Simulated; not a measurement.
# Te4Se2La2, a composed functional: a self-consistent calculation at fixed positions

Program: an electronic-structure code (development build), plane waves with its own PAW datasets. The cell is strained, with displaced atoms. It was generated, and needn't be a real material.

## Input

Lengths are in Å, energies in eV and positions fractional. Keys for the starting density, mixing and convergence are left out.

```yaml
crystal:
  lattice:
    - [4.17977, 0.076626, -0.085473]
    - [1.863324, -12.138854, -0.508532]
    - [0.085711, -0.157977, -4.526646]
  atoms:
    - { symbol: Te, position: [0.935409, 0.136002, 0.708985] }
    - { symbol: Te, position: [0.102103, 0.852669, 0.276131] }
    - { symbol: Te, position: [0.586019, 0.844526, 0.721787] }
    - { symbol: Te, position: [0.406728, 0.129848, 0.27095] }
    - { symbol: Se, position: [0.350169, 0.403219, 0.754358] }
    - { symbol: Se, position: [0.704426, 0.591973, 0.282039] }
    - { symbol: La, position: [0.173562, 0.634255, 0.770547] }
    - { symbol: La, position: [0.803711, 0.348803, 0.263338] }
kpoints:
  mp_grid: { grid: [3, 1, 3], shift: [0, 0, 0] }
magnetization:
  spin_polarized: false
scf:
  occupations: { method: fermi_dirac }
hamiltonian:
  pseudopotentials: { kind: paw }
  xc: { preset: r2scan0, exx: 0.347 }
basis:
  ecutwfc: 500
```

## Result

The hybrid ran on the mesh above. Its free energy and density were then corrected to a 4×2×4 mesh, by adding the change that an r2SCAN run showed between the two meshes.

- Free energy: -51473.2442 eV per cell, -6434.1555 eV per atom (its zero depends on the PAW datasets)
- Valence electrons: 118
- k-points at the start of the run: 5
- Spin: not polarised

Electrons near each atom are the smooth valence density's integral over a sphere (radii in Å: Te 1.40, Se 1.40, La 1.40). The spheres may overlap, only waves up to 11 Å⁻¹ are summed, and the values aren't ionic charges.

| Atom | Electrons |
|---|---|
| Te 1 | 14.09 |
| Te 2 | 14.06 |
| Te 3 | 14.09 |
| Te 4 | 14.09 |
| Se 5 | 15.21 |
| Se 6 | 15.18 |
| La 7 | 8.10 |
| La 8 | 8.08 |

Long-wave Fourier components of the smooth valence density, as the integral over the cell of the density times exp(-iG·r), in electrons:

| h k l | d, Å | Re | Im |
|---|---|---|---|
| 0 1 0 | 12.147 | -0.03 | 1.19 |
| 0 2 0 | 6.073 | -4.37 | -1.42 |
| 0 0 1 | 4.514 | -10.9 | -0.07 |
| 0 1 1 | 4.338 | 0.84 | -1.99 |
| 1 0 0 | 4.142 | -6.19 | -0.50 |
| 0 1 -1 | 4.133 | -8.42 | 1.01 |
| 1 1 0 | 4.088 | 1.91 | -2.80 |
| 0 3 0 | 4.049 | -24.8 | -5.19 |
| 1 -1 0 | 3.771 | 11.8 | -4.62 |
| 0 2 1 | 3.759 | -11.5 | 0.86 |
| 1 2 0 | 3.653 | 5.59 | -5.77 |
| 0 2 -1 | 3.501 | 13.4 | 3.51 |
| 1 -2 0 | 3.229 | -14.5 | 4.96 |
| 0 3 1 | 3.132 | 24.7 | -1.28 |

This state isn't known to be the ground state.
